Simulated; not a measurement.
# Eu2S8K2P2, PBE: a self-consistent calculation at fixed positions

Program: an electronic-structure code (development build), plane waves with its own PAW datasets. The cell is a known structure type with other elements put in, at an estimated volume. It was generated, and needn't be a real material.

## Input

Lengths are in Å, energies in eV and positions fractional. Keys for the starting density, mixing and convergence are left out.

```yaml
crystal:
  lattice:
    - [6.580281, 0.0, 0.0]
    - [0.0, 6.681384, 0.0]
    - [-2.639157, 0.0, 8.281059]
  atoms:
    - { symbol: Eu, position: [0.7287, 0.25, 0.54747] }
    - { symbol: Eu, position: [0.2713, 0.75, 0.45253] }
    - { symbol: S, position: [0.0993, 0.25, 0.845] }
    - { symbol: S, position: [0.9007, 0.75, 0.155] }
    - { symbol: S, position: [0.1298, 0.25, 0.4471] }
    - { symbol: S, position: [0.8702, 0.75, 0.5529] }
    - { symbol: S, position: [0.4951, 0.0018, 0.2558] }
    - { symbol: S, position: [0.5049, 0.5018, 0.7442] }
    - { symbol: S, position: [0.5049, 0.9982, 0.7442] }
    - { symbol: S, position: [0.4951, 0.4982, 0.2558] }
    - { symbol: K, position: [0.7735, 0.25, 0.0695] }
    - { symbol: K, position: [0.2265, 0.75, 0.9305] }
    - { symbol: P, position: [0.3015, 0.25, 0.6963] }
    - { symbol: P, position: [0.6985, 0.75, 0.3037] }
kpoints:
  mp_grid: { grid: [3, 3, 2], shift: [0.5, 0.5, 0.0] }
magnetization:
  spin_polarized: false
scf:
  occupations: { method: fermi_dirac }
  lower_state_search: "off"
hamiltonian:
  pseudopotentials: { kind: paw }
  xc: pbe
basis:
  ecutwfc: 420
```

## Result

- Free energy: -29338.5875 eV per cell, -2095.6134 eV per atom (its zero depends on the PAW datasets)
- Energy extrapolated to zero smearing: -29337.6665 eV per cell
- Valence electrons: 110
- k-points at the start of the run: 8
- Spin: not polarised

Electrons near each atom are the smooth valence density's integral over a sphere (radii in Å: Eu 1.40, S 1.32, K 1.40, P 1.39). The spheres may overlap, only waves up to 11 Å⁻¹ are summed, and the values aren't ionic charges.

| Atom | Electrons |
|---|---|
| Eu 1 | 14.68 |
| Eu 2 | 14.68 |
| S 3 | 5.38 |
| S 4 | 5.38 |
| S 5 | 5.37 |
| S 6 | 5.37 |
| S 7 | 5.41 |
| S 8 | 5.41 |
| S 9 | 5.41 |
| S 10 | 5.41 |
| K 11 | 7.82 |
| K 12 | 7.82 |
| P 13 | 5.25 |
| P 14 | 5.25 |

Long-wave Fourier components of the smooth valence density, as its integral over the cell times exp(-iG·r), in electrons:

| h k l | d, Å | Re | Im |
|---|---|---|---|
| 0 0 1 | 8.281 | -22.5 | 0.00 |
| 1 0 0 | 6.270 | -9.14 | 0.00 |
| 1 0 -1 | 5.942 | -1.27 | 0.00 |
| 0 1 1 | 5.200 | 12.9 | 0.00 |
| 0 1 -1 | 5.200 | -12.9 | 0.00 |
| 1 1 0 | 4.572 | 21.6 | 0.00 |
| 1 -1 0 | 4.572 | -21.6 | 0.00 |
| 1 1 -1 | 4.440 | -7.64 | 0.00 |
| 1 -1 -1 | 4.440 | 7.64 | 0.00 |
| 1 0 1 | 4.397 | 9.51 | 0.00 |
| 0 0 2 | 4.141 | 11.5 | 0.00 |
| 1 0 -2 | 4.070 | -10.3 | 0.00 |
| 1 1 1 | 3.673 | -6.49 | 0.00 |
| 1 -1 1 | 3.673 | 6.49 | 0.00 |

This state isn't known to be the ground state.
